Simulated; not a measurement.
# Be2Sb2, r2SCAN: a self-consistent calculation at fixed positions

Program: an electronic-structure code (development build), plane waves with its own PAW datasets. The cell is a known structure type with other elements put in, then strained and with its atoms displaced. It was generated, and needn't be a real material.

## Input

Lengths are in Å, energies in eV and positions fractional. Keys for the starting density, mixing and convergence are left out.

```yaml
crystal:
  lattice:
    - [3.508009, 0.003829, -0.003044]
    - [-1.750689, 3.023342, 0.000626]
    - [-0.004942, -0.001679, 5.66699]
  atoms:
    - { symbol: Be, position: [0.355639, 0.70637, 0.997999] }
    - { symbol: Be, position: [0.661212, 0.312769, 0.497593] }
    - { symbol: Sb, position: [0.351748, 0.679271, 0.386358] }
    - { symbol: Sb, position: [0.684509, 0.344957, 0.868509] }
kpoints:
  mp_grid: { grid: [6, 6, 3], shift: [0.0, 0.0, 0.5] }
magnetization:
  spin_polarized: false
scf:
  occupations: { method: fermi_dirac, width: 0.1234 }
  lower_state_search: "off"
hamiltonian:
  pseudopotentials: { kind: paw }
  xc: r2scan
basis:
  ecutwfc: 500
```

## Result

- Free energy: -13180.3301 eV per cell, -3295.0825 eV per atom (its zero depends on the PAW datasets)
- Energy extrapolated to zero smearing: -13180.2966 eV per cell
- Valence electrons: 34
- k-points at the start of the run: 56
- Spin: not polarised

Electrons near each atom are the smooth valence density's integral over a sphere (radii in Å: Be 1.31, Sb 1.40). The spheres may overlap, only waves up to 11 Å⁻¹ are summed, and the values aren't ionic charges.

| Atom | Electrons |
|---|---|
| Be 1 | 2.96 |
| Be 2 | 3.23 |
| Sb 3 | 13.67 |
| Sb 4 | 13.67 |

Long-wave Fourier components of the smooth valence density, as its integral over the cell times exp(-iG·r), in electrons:

| h k l | d, Å | Re | Im |
|---|---|---|---|
| 0 0 1 | 5.667 | -1.00 | 1.00 |
| 1 0 0 | 3.038 | -9.82 | 1.09 |
| 1 -1 0 | 3.032 | -9.86 | 0.31 |
| 0 1 0 | 3.025 | -9.34 | 0.67 |
| 0 0 2 | 2.833 | 1.74 | 16.9 |
| 1 0 -1 | 2.679 | 11.1 | 8.27 |
| 1 0 1 | 2.675 | -8.21 | 9.81 |
| 1 -1 -1 | 2.675 | -9.71 | -8.45 |
| 1 -1 1 | 2.672 | 9.59 | -9.84 |
| 0 1 -1 | 2.669 | -9.99 | -7.96 |
| 0 1 1 | 2.668 | 9.21 | -10.1 |
| 1 0 -2 | 2.074 | 0.23 | 4.94 |
| 1 -1 -2 | 2.071 | -0.09 | 7.28 |
| 1 0 2 | 2.070 | -1.18 | -7.18 |

This state isn't known to be the ground state.
